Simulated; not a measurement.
# GaRu, PBE: a self-consistent calculation at fixed positions

Program: an electronic-structure code (development build), plane waves with its own PAW datasets. The cell is a slab in vacuum. It was generated, and needn't be a real material.

## Input

Lengths are in Å, energies in eV and positions fractional. Keys for the starting density, mixing and convergence are left out.

```yaml
crystal:
  lattice:
    - [2.882689, 0.0, 0.0]
    - [-0.012041, 2.966414, 0.0]
    - [0.0, 0.0, 18.28884476]
  atoms:
    - { symbol: Ga, position: [0.955815, 0.078899, 0.53523582] }
    - { symbol: Ru, position: [0.515334, 0.469394, 0.46476418] }
kpoints:
  mp_grid: { grid: [6, 6, 1], shift: [0.0, 0.5, 0.0] }
magnetization:
  spin_polarized: false
scf:
  occupations: { method: fermi_dirac }
  lower_state_search: "off"
hamiltonian:
  pseudopotentials: { kind: paw }
  xc: pbe
efield:
  axis: 3
  dipole_correction: true
basis:
  ecutwfc: 420
```

## Result

- Free energy: -9659.2107 eV per cell, -4829.6054 eV per atom (its zero depends on the PAW datasets)
- Energy extrapolated to zero smearing: -9659.1653 eV per cell
- Valence electrons: 29
- k-points at the start of the run: 18
- Spin: not polarised

Electrons near each atom are the smooth valence density's integral over a sphere (radii in Å: Ga 1.40, Ru 1.40). The spheres may overlap, only waves up to 11 Å⁻¹ are summed, and the values aren't ionic charges.

| Atom | Electrons |
|---|---|
| Ga 1 | 12.58 |
| Ru 2 | 15.28 |

Long-wave Fourier components of the smooth valence density, as the integral over the cell of the density times exp(-iG·r), in electrons:

| h k l | d, Å | Re | Im |
|---|---|---|---|
| 0 0 1 | 18.289 | -27.9 | -0.66 |
| 0 0 2 | 9.144 | 24.8 | 1.18 |
| 0 0 3 | 6.096 | -20.3 | -1.44 |
| 0 0 4 | 4.572 | 15.1 | 1.41 |
| 0 0 5 | 3.658 | -9.74 | -1.10 |
| 0 0 6 | 3.048 | 4.78 | 0.60 |
| 0 1 0 | 2.966 | -1.51 | -6.16 |
| 0 1 1 | 2.928 | 1.95 | 9.63 |
| 0 1 -1 | 2.928 | 0.90 | 2.30 |
| 1 0 0 | 2.883 | -0.77 | 3.34 |
| 1 0 1 | 2.848 | 0.37 | 0.52 |
| 1 0 -1 | 2.848 | 1.04 | -6.99 |
| 0 1 2 | 2.822 | -2.21 | -12.4 |
| 0 1 -2 | 2.822 | -0.16 | 1.57 |

This state isn't known to be the ground state.
